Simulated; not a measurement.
# SeTi, a composed functional: a self-consistent calculation at fixed positions

Program: an electronic-structure code (development build), plane waves with its own PAW datasets. The cell is a known structure type with other elements put in, then strained and with its atoms displaced. It was generated, and needn't be a real material.

## Input

Lengths are in Å, energies in eV and positions fractional. Keys for the starting density, mixing and convergence are left out.

```yaml
crystal:
  lattice:
    - [-0.088576, 2.645411, 2.574615]
    - [2.609037, -0.047582, 2.533621]
    - [2.594245, 2.589624, -0.032789]
  atoms:
    - { symbol: Se, position: [0.557067, 0.419616, 0.492415], spin: 0.0 }
    - { symbol: Ti, position: [0.956685, 0.019441, 0.988528], spin: 1.0 }
kpoints:
  mp_grid: { grid: [6, 6, 6], shift: [0, 0, 0] }
magnetization:
  spin_polarized: true
scf:
  occupations: { method: methfessel_paxton, width: 0.0302 }
hamiltonian:
  pseudopotentials: { kind: paw }
  xc:
    exchange: pbe
    correlation: pbe
    exx: [{ coeff: 0.325, omega: 0.974 }, { coeff: 0.03 }]
basis:
  ecutwfc: 420
```

## Result

- Free energy: -7971.3868 eV per cell, -3985.6934 eV per atom (its zero depends on the PAW datasets)
- Energy extrapolated to zero smearing: -7971.3868 eV per cell
- Valence electrons: 28
- k-points at the start of the run: 112
- Spin: collinear
- Total spin moment of the cell: about 1.3 μB

Electrons near each atom are the smooth valence density's integral over a sphere (radii in Å: Se 1.40, Ti 1.40). The spheres may overlap, only waves up to 11 Å⁻¹ are summed, and the values aren't ionic charges. The spin moments are the program's own, from other spheres that don't overlap.

| Atom | Electrons | Spin moment, μB |
|---|---|---|
| Se 1 | 15.44 | -0.01 |
| Ti 2 | 11.04 | 0.96 |

Long-wave Fourier components of the smooth valence density, as its integral over the cell times exp(-iG·r), in electrons:

| h k l | d, Å | Re | Im |
|---|---|---|---|
| 1 0 0 | 3.094 | -3.22 | 6.01 |
| 0 1 0 | 3.030 | -2.30 | -6.30 |
| 0 0 1 | 3.010 | -3.61 | 0.01 |
| 1 1 1 | 2.959 | -3.56 | -0.49 |
| 0 1 1 | 2.644 | 15.0 | 4.87 |
| 1 0 1 | 2.640 | 15.6 | -0.81 |
| 1 1 0 | 2.570 | 16.0 | 2.39 |
| 1 -1 0 | 1.905 | 8.99 | -3.88 |
| 1 0 -1 | 1.869 | 11.0 | -1.99 |
| 2 1 1 | 1.843 | 10.9 | 0.89 |
| 0 1 -1 | 1.839 | 10.7 | 2.32 |
| 1 1 2 | 1.833 | 11.0 | 2.94 |
| 1 2 1 | 1.817 | 9.63 | 4.96 |
| 1 -1 -1 | 1.620 | -0.43 | 5.95 |

This state isn't known to be the ground state.
